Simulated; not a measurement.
# CAgRb2Br6, HSE06: a self-consistent calculation at fixed positions

Program: an electronic-structure code (development build), plane waves with its own PAW datasets. The cell is a known structure type with other elements put in, at an estimated volume. It was generated, and needn't be a real material.

## Input

Lengths are in Å, energies in eV and positions fractional. Keys for the starting density, mixing and convergence are left out.

```yaml
crystal:
  lattice:
    - [0.0, 5.451512, 5.451512]
    - [5.451512, 0.0, 5.451512]
    - [5.451512, 5.451512, 0.0]
  atoms:
    - { symbol: C, position: [0.0, 0.0, 0.0] }
    - { symbol: Ag, position: [0.5, 0.5, 0.5] }
    - { symbol: Rb, position: [0.25, 0.25, 0.25] }
    - { symbol: Rb, position: [0.75, 0.75, 0.75] }
    - { symbol: Br, position: [0.25055, 0.74945, 0.25055] }
    - { symbol: Br, position: [0.25055, 0.74945, 0.74945] }
    - { symbol: Br, position: [0.74945, 0.25055, 0.74945] }
    - { symbol: Br, position: [0.74945, 0.25055, 0.25055] }
    - { symbol: Br, position: [0.25055, 0.25055, 0.74945] }
    - { symbol: Br, position: [0.74945, 0.74945, 0.25055] }
kpoints:
  mp_grid: { grid: [2, 2, 2], shift: [0, 0, 0] }
magnetization:
  spin_polarized: false
scf:
  occupations: { method: fermi_dirac }
hamiltonian:
  pseudopotentials: { kind: paw }
  xc: hse06
basis:
  ecutwfc: 420
```

## Result

The hybrid ran on the mesh above. Its free energy and density were then corrected to a 3×3×3 mesh, by adding the change that a PBE run showed between the two meshes.

- Free energy: -31096.6192 eV per cell, -3109.6619 eV per atom (its zero depends on the PAW datasets)
- Valence electrons: 83
- k-points at the start of the run: 3
- Spin: not polarised

Electrons near each atom are the smooth valence density's integral over a sphere (radii in Å: C 1.06, Ag 1.40, Rb 1.40, Br 1.40). The spheres may overlap, only waves up to 11 Å⁻¹ are summed, and the values aren't ionic charges.

| Atom | Electrons |
|---|---|
| C 1 | 2.78 |
| Ag 2 | 17.92 |
| Rb 3 | 7.43 |
| Rb 4 | 7.43 |
| Br 5 | 5.99 |
| Br 6 | 5.99 |
| Br 7 | 5.99 |
| Br 8 | 5.99 |
| Br 9 | 5.99 |
| Br 10 | 5.99 |

Long-wave Fourier components of the smooth valence density, as its integral over the cell times exp(-iG·r), in electrons:

| h k l | d, Å | Re | Im |
|---|---|---|---|
| 0 0 1 | 6.295 | -13.8 | 0.00 |
| 0 1 0 | 6.295 | -13.8 | 0.00 |
| 1 0 0 | 6.295 | -13.8 | 0.00 |
| 1 1 1 | 6.295 | -13.8 | 0.00 |
| 0 1 1 | 5.452 | 16.9 | 0.00 |
| 1 0 1 | 5.452 | 16.9 | 0.00 |
| 1 1 0 | 5.452 | 16.9 | 0.00 |
| 0 1 -1 | 3.855 | 19.5 | 0.00 |
| 1 0 -1 | 3.855 | 19.5 | 0.00 |
| 1 1 2 | 3.855 | 19.5 | 0.00 |
| 1 2 1 | 3.855 | 19.5 | 0.00 |
| 1 -1 0 | 3.855 | 19.5 | 0.00 |
| 2 1 1 | 3.855 | 19.5 | 0.00 |
| 0 1 2 | 3.287 | -11.1 | 0.00 |

This state isn't known to be the ground state.
